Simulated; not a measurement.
# Cd4, PBE: a self-consistent calculation at fixed positions

Program: an electronic-structure code (development build), plane waves with its own PAW datasets. The cell is strained, with displaced atoms. It was generated, and needn't be a real material.

## Input

Lengths are in Å, energies in eV and positions fractional. Keys for the starting density, mixing and convergence are left out.

```yaml
crystal:
  lattice:
    - [4.673141, -2.670973, -0.006381]
    - [1.52004, 2.605731, -0.004749]
    - [-0.010494, -0.004282, 5.694587]
  atoms:
    - { symbol: Cd, position: [0.323319, 0.973753, 0.246448] }
    - { symbol: Cd, position: [0.848309, 0.493575, 0.252385] }
    - { symbol: Cd, position: [0.178443, 0.506912, 0.759513] }
    - { symbol: Cd, position: [0.678666, 0.004592, 0.761214] }
kpoints:
  mp_grid: { grid: [4, 6, 3], shift: [0.0, 0.5, 0.5] }
magnetization:
  spin_polarized: false
scf:
  occupations: { method: fermi_dirac }
  lower_state_search: "off"
hamiltonian:
  pseudopotentials: { kind: paw }
  xc: pbe
basis:
  ecutwfc: 420
```

## Result

- Free energy: -33017.7366 eV per cell, -8254.4341 eV per atom (its zero depends on the PAW datasets)
- Energy extrapolated to zero smearing: -33017.7121 eV per cell
- Valence electrons: 80
- k-points at the start of the run: 36
- Spin: not polarised

Electrons near each atom are the smooth valence density's integral over a sphere (radii in Å: Cd 1.40). The spheres may overlap, only waves up to 11 Å⁻¹ are summed, and the values aren't ionic charges.

| Atom | Electrons |
|---|---|
| Cd 1 | 18.69 |
| Cd 2 | 18.69 |
| Cd 3 | 18.69 |
| Cd 4 | 18.68 |

Long-wave Fourier components of the smooth valence density, as its integral over the cell times exp(-iG·r), in electrons:

| h k l | d, Å | Re | Im |
|---|---|---|---|
| 0 0 1 | 5.695 | 2.43 | -0.07 |
| 1 0 0 | 5.382 | 2.37 | -1.39 |
| 1 0 -1 | 3.916 | 0.89 | 1.73 |
| 1 0 1 | 3.907 | -1.61 | -2.43 |
| 0 1 0 | 3.017 | -0.16 | 1.87 |
| 0 0 2 | 2.847 | -51.6 | 3.18 |
| 2 0 0 | 2.691 | -27.0 | 2.19 |
| 0 1 -1 | 2.669 | -0.76 | -0.10 |
| 0 1 1 | 2.662 | 1.93 | 0.22 |
| 1 1 0 | 2.641 | -20.0 | 0.46 |
| 1 -1 0 | 2.622 | -25.8 | 2.03 |
| 1 0 -2 | 2.519 | -0.64 | 0.64 |
| 1 0 2 | 2.514 | -2.60 | 1.30 |
| 2 0 -1 | 2.435 | -38.6 | 2.42 |

This state isn't known to be the ground state.
